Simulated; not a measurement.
# Lu2Mo2O2, a composed functional: a self-consistent calculation at fixed positions

Program: an electronic-structure code (development build), plane waves with its own PAW datasets. The cell is a known structure type with other elements put in, at an estimated volume. It was generated, and needn't be a real material.

## Input

Lengths are in Å, energies in eV and positions fractional. Keys for the starting density, mixing and convergence are left out.

```yaml
crystal:
  lattice:
    - [3.400791, 0.0, 0.0]
    - [0.0, 3.400791, 0.0]
    - [0.0, 0.0, 7.546674]
  atoms:
    - { symbol: Lu, position: [0.75, 0.75, 0.36724], spin: 0.0 }
    - { symbol: Lu, position: [0.25, 0.25, 0.63276], spin: 0.0 }
    - { symbol: Mo, position: [0.25, 0.25, 0.1718], spin: 2.0 }
    - { symbol: Mo, position: [0.75, 0.75, 0.8282], spin: -2.0 }
    - { symbol: O, position: [0.75, 0.25, 0.5], spin: 0.0 }
    - { symbol: O, position: [0.25, 0.75, 0.5], spin: 0.0 }
kpoints:
  mp_grid: { grid: [5, 5, 3], shift: [0, 0, 0] }
magnetization:
  spin_polarized: true
scf:
  occupations: { method: fermi_dirac }
hamiltonian:
  pseudopotentials: { kind: paw }
  xc: { exchange: pbe, correlation: pbe, exx: { coeff: 0.121 } }
basis:
  ecutwfc: 420
```

## Result

- Free energy: -40504.5356 eV per cell, -6750.7559 eV per atom (its zero depends on the PAW datasets)
- Energy extrapolated to zero smearing: -40504.5029 eV per cell
- Valence electrons: 90
- k-points at the start of the run: 12
- Spin: collinear
- Total spin moment of the cell: about 0.0 μB

Electrons near each atom are the smooth valence density's integral over a sphere (radii in Å: Lu 1.40, Mo 1.40, O 0.95). The spheres may overlap, only waves up to 11 Å⁻¹ are summed, and the values aren't ionic charges. The spin moments are the program's own, from other spheres that don't overlap.

| Atom | Electrons | Spin moment, μB |
|---|---|---|
| Lu 1 | 24.23 | 0.07 |
| Lu 2 | 24.23 | -0.07 |
| Mo 3 | 12.48 | 2.46 |
| Mo 4 | 12.48 | -2.46 |
| O 5 | 6.08 | 0.00 |
| O 6 | 6.08 | 0.00 |

Long-wave Fourier components of the smooth valence density, as its integral over the cell times exp(-iG·r), in electrons:

| h k l | d, Å | Re | Im |
|---|---|---|---|
| 0 0 1 | 7.547 | -30.7 | 0.00 |
| 0 0 2 | 3.773 | -4.27 | 0.00 |
| 0 1 1 | 3.100 | 12.1 | 0.00 |
| 0 1 -1 | 3.100 | -12.1 | 0.00 |
| 1 0 1 | 3.100 | 12.1 | 0.00 |
| 1 0 -1 | 3.100 | -12.1 | 0.00 |
| 0 1 2 | 2.526 | -41.3 | 0.00 |
| 0 1 -2 | 2.526 | 41.3 | 0.00 |
| 1 0 2 | 2.526 | -41.3 | 0.00 |
| 1 0 -2 | 2.526 | 41.3 | 0.00 |
| 0 0 3 | 2.516 | 3.98 | 0.00 |
| 1 1 0 | 2.405 | -33.7 | 0.00 |
| 1 -1 0 | 2.405 | 33.7 | 0.00 |
| 1 1 1 | 2.291 | 6.74 | 0.00 |

This state isn't known to be the ground state.
